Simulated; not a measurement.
# Cr4As6BrCl, PBE: a self-consistent calculation at fixed positions

Program: an electronic-structure code (development build), plane waves with its own PAW datasets. The cell is a crystal's, with a point defect. It was generated, and needn't be a real material.

## Input

Lengths are in Å, energies in eV and positions fractional. Keys for the starting density, mixing and convergence are left out.

```yaml
crystal:
  lattice:
    - [4.030863, 4.334651, 0.095287]
    - [4.091768, -4.388293, -0.084161]
    - [1.523647, -0.159522, -7.121961]
  atoms:
    - { symbol: Cr, position: [0.178581, 0.84553, 0.991948] }
    - { symbol: Cr, position: [0.819663, 0.130365, 0.529441] }
    - { symbol: Cr, position: [0.627518, 0.337879, 0.915868] }
    - { symbol: Cr, position: [0.331679, 0.641576, 0.403938] }
    - { symbol: As, position: [0.194485, 0.059861, 0.682962] }
    - { symbol: As, position: [0.032439, 0.152047, 0.210262] }
    - { symbol: As, position: [0.028831, 0.460921, 0.953753] }
    - { symbol: As, position: [0.446605, 0.016701, 0.472062] }
    - { symbol: As, position: [0.394802, 0.333507, 0.265073] }
    - { symbol: As, position: [0.321381, 0.41827, 0.756433] }
    - { symbol: Br, position: [0.626482, 0.855621, 0.942148] }
    - { symbol: Cl, position: [0.873529, 0.618623, 0.441967] }
kpoints:
  mp_grid: { grid: [3, 3, 3], shift: [0.5, 0.5, 0.5] }
magnetization:
  spin_polarized: false
scf:
  occupations: { method: fermi_dirac, width: 0.0693 }
  lower_state_search: "off"
hamiltonian:
  pseudopotentials: { kind: paw }
  xc: pbe
basis:
  ecutwfc: 420
```

## Result

- Free energy: -46500.6806 eV per cell, -3875.0567 eV per atom (its zero depends on the PAW datasets)
- Energy extrapolated to zero smearing: -46500.4499 eV per cell
- Valence electrons: 160
- k-points at the start of the run: 14
- Spin: not polarised

Electrons near each atom are the smooth valence density's integral over a sphere (radii in Å: Cr 1.40, As 1.40, Br 1.40, Cl 1.28). The spheres may overlap, only waves up to 11 Å⁻¹ are summed, and the values aren't ionic charges.

| Atom | Electrons |
|---|---|
| Cr 1 | 13.13 |
| Cr 2 | 13.07 |
| Cr 3 | 13.12 |
| Cr 4 | 13.16 |
| As 5 | 14.60 |
| As 6 | 14.14 |
| As 7 | 14.45 |
| As 8 | 14.76 |
| As 9 | 14.36 |
| As 10 | 14.48 |
| Br 11 | 6.00 |
| Cl 12 | 6.10 |

Long-wave Fourier components of the smooth valence density, as its integral over the cell times exp(-iG·r), in electrons:

| h k l | d, Å | Re | Im |
|---|---|---|---|
| 0 0 1 | 7.120 | -2.87 | 2.92 |
| 0 1 0 | 5.886 | 2.35 | -29.8 |
| 1 0 0 | 5.859 | -2.02 | -35.8 |
| 0 1 1 | 5.005 | -19.6 | -0.60 |
| 1 0 1 | 4.830 | 17.3 | 0.58 |
| 1 -1 0 | 4.358 | -0.26 | 1.10 |
| 1 0 -1 | 4.269 | 15.7 | 0.77 |
| 0 1 -1 | 4.178 | -21.5 | 1.94 |
| 1 1 0 | 3.973 | 12.6 | 2.65 |
| 1 1 1 | 3.823 | 2.26 | -4.55 |
| 1 -1 -1 | 3.788 | -10.2 | -9.37 |
| 1 -1 1 | 3.650 | 7.55 | -16.0 |
| 0 0 2 | 3.560 | 15.1 | 20.6 |
| 0 1 2 | 3.325 | 0.41 | -1.65 |

This state isn't known to be the ground state.
